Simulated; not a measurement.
# Lu2Co2O6, PBE: a self-consistent calculation at fixed positions

Program: an electronic-structure code (development build), plane waves with its own PAW datasets. The cell is a known structure type with other elements put in, then strained and with its atoms displaced. It was generated, and needn't be a real material.

## Input

Lengths are in Å, energies in eV and positions fractional. Keys for the starting density, mixing and convergence are left out.

```yaml
crystal:
  lattice:
    - [2.622179, 4.662196, -0.037826]
    - [-2.674771, 4.69256, -0.025372]
    - [0.006398, -3.150865, 4.889948]
  atoms:
    - { symbol: Lu, position: [0.223347, 0.209345, 0.627135] }
    - { symbol: Lu, position: [0.72354, 0.707409, 0.129311] }
    - { symbol: Co, position: [0.977697, 0.006687, 0.993142], spin: 3.0 }
    - { symbol: Co, position: [0.505162, 0.505375, 0.503957], spin: -3.0 }
    - { symbol: O, position: [0.097455, 0.396032, 0.290438] }
    - { symbol: O, position: [0.809668, 0.120142, 0.320023] }
    - { symbol: O, position: [0.426274, 0.787327, 0.322635] }
    - { symbol: O, position: [0.283112, 0.912756, 0.813528] }
    - { symbol: O, position: [0.894236, 0.632847, 0.813666] }
    - { symbol: O, position: [0.624662, 0.295289, 0.8178] }
kpoints:
  mp_grid: { grid: [4, 4, 4], shift: [0.5, 0.5, 0.0] }
magnetization:
  spin_polarized: true
scf:
  occupations: { method: fermi_dirac, width: 0.1005 }
hamiltonian:
  pseudopotentials: { kind: paw }
  xc: pbe
basis:
  ecutwfc: 420
```

## Result

- Free energy: -43127.0131 eV per cell, -4312.7013 eV per atom (its zero depends on the PAW datasets)
- Energy extrapolated to zero smearing: -43126.8628 eV per cell
- Valence electrons: 120
- k-points at the start of the run: 32
- Spin: collinear
- Total spin moment of the cell: about 0.1 μB

Electrons near each atom are the smooth valence density's integral over a sphere (radii in Å: Lu 1.40, Co 1.39, O 0.95). The spheres may overlap, only waves up to 11 Å⁻¹ are summed, and the values aren't ionic charges. The spin moments are the program's own, from other spheres that don't overlap.

| Atom | Electrons | Spin moment, μB |
|---|---|---|
| Lu 1 | 23.28 | 0.01 |
| Lu 2 | 23.42 | 0.00 |
| Co 3 | 16.60 | 2.41 |
| Co 4 | 16.33 | -2.40 |
| O 5 | 5.71 | -0.03 |
| O 6 | 5.69 | -0.05 |
| O 7 | 5.67 | -0.11 |
| O 8 | 5.65 | 0.07 |
| O 9 | 5.69 | 0.09 |
| O 10 | 5.72 | 0.12 |

Long-wave Fourier components of the smooth valence density, as its integral over the cell times exp(-iG·r), in electrons:

| h k l | d, Å | Re | Im |
|---|---|---|---|
| 0 0 1 | 4.869 | 0.17 | 0.67 |
| 1 1 -1 | 4.472 | 1.13 | 1.26 |
| 0 1 0 | 4.412 | 0.11 | -0.26 |
| 1 0 0 | 4.363 | 0.74 | 3.81 |
| 0 1 -1 | 3.916 | -4.82 | 19.1 |
| 1 1 0 | 3.914 | -6.27 | -20.4 |
| 1 0 -1 | 3.903 | -2.81 | 26.0 |
| 1 1 -2 | 2.897 | 36.8 | -30.2 |
| 0 1 1 | 2.864 | 37.6 | 27.7 |
| 1 0 1 | 2.842 | 41.7 | 26.9 |
| 1 2 -1 | 2.700 | 43.0 | -2.77 |
| 2 1 -1 | 2.674 | 42.1 | -3.48 |
| 1 -1 0 | 2.648 | 44.2 | -0.69 |
| 1 0 -2 | 2.476 | 0.11 | 0.46 |

This state isn't known to be the ground state.
